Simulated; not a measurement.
# O6B2Rb6, r2SCAN: a self-consistent calculation at fixed positions

Program: an electronic-structure code (development build), plane waves with its own PAW datasets. The cell is a known structure type with other elements put in, then strained and with its atoms displaced. It was generated, and needn't be a real material.

## Input

Lengths are in Å, energies in eV and positions fractional. Keys for the starting density, mixing and convergence are left out.

```yaml
crystal:
  lattice:
    - [10.024662, -0.073505, -0.007089]
    - [-5.075988, 8.452613, -0.000711]
    - [-0.002885, -0.002, 4.00137]
  atoms:
    - { symbol: O, position: [0.566033, 0.147835, 0.247432] }
    - { symbol: O, position: [0.410324, 0.569897, 0.74287] }
    - { symbol: O, position: [0.847191, 0.41821, 0.232047] }
    - { symbol: O, position: [0.42924, 0.843117, 0.768051] }
    - { symbol: O, position: [0.582556, 0.427941, 0.24376] }
    - { symbol: O, position: [0.151777, 0.576125, 0.759285] }
    - { symbol: B, position: [0.660409, 0.32688, 0.240868] }
    - { symbol: B, position: [0.337402, 0.659374, 0.751486] }
    - { symbol: Rb, position: [0.296482, 0.35836, 0.256969] }
    - { symbol: Rb, position: [0.952922, 0.30931, 0.753103] }
    - { symbol: Rb, position: [0.637945, 0.935487, 0.245495] }
    - { symbol: Rb, position: [0.698827, 0.635834, 0.740918] }
    - { symbol: Rb, position: [0.058809, 0.710316, 0.249369] }
    - { symbol: Rb, position: [0.350966, 0.058039, 0.722622] }
kpoints:
  mp_grid: { grid: [2, 2, 5], shift: [0.5, 0.5, 0.0] }
magnetization:
  spin_polarized: false
scf:
  occupations: { method: fermi_dirac }
  lower_state_search: "off"
hamiltonian:
  pseudopotentials: { kind: paw }
  xc: r2scan
basis:
  ecutwfc: 500
```

## Result

- Free energy: -23399.5656 eV per cell, -1671.3975 eV per atom (its zero depends on the PAW datasets)
- Energy extrapolated to zero smearing: -23399.5126 eV per cell
- Valence electrons: 96
- k-points at the start of the run: 10
- Spin: not polarised

Electrons near each atom are the smooth valence density's integral over a sphere (radii in Å: O 0.95, B 1.15, Rb 1.40). The spheres may overlap, only waves up to 11 Å⁻¹ are summed, and the values aren't ionic charges.

| Atom | Electrons |
|---|---|
| O 1 | 5.72 |
| O 2 | 5.81 |
| O 3 | 5.66 |
| O 4 | 5.69 |
| O 5 | 5.70 |
| O 6 | 5.68 |
| B 7 | 3.56 |
| B 8 | 3.93 |
| Rb 9 | 7.51 |
| Rb 10 | 7.55 |
| Rb 11 | 7.51 |
| Rb 12 | 7.51 |
| Rb 13 | 7.49 |
| Rb 14 | 7.49 |

Long-wave Fourier components of the smooth valence density, as its integral over the cell times exp(-iG·r), in electrons:

| h k l | d, Å | Re | Im |
|---|---|---|---|
| 1 -1 0 | 8.669 | -16.6 | 0.16 |
| 1 0 0 | 8.556 | -16.9 | -1.31 |
| 0 1 0 | 8.415 | -17.6 | 0.21 |
| 2 -1 0 | 5.012 | -4.27 | -0.29 |
| 1 -2 0 | 4.927 | -4.98 | -1.01 |
| 1 1 0 | 4.865 | -6.06 | -0.51 |
| 2 -2 0 | 4.335 | 0.85 | -0.90 |
| 2 0 0 | 4.278 | 3.91 | -0.75 |
| 0 2 0 | 4.208 | 4.35 | 1.41 |
| 0 0 1 | 4.001 | 0.43 | -0.07 |
| 1 -1 -1 | 3.634 | 13.6 | 0.77 |
| 1 -1 1 | 3.632 | -17.1 | 0.83 |
| 1 0 -1 | 3.627 | -14.6 | 0.49 |
| 1 0 1 | 3.622 | 15.7 | 1.65 |

This state isn't known to be the ground state.
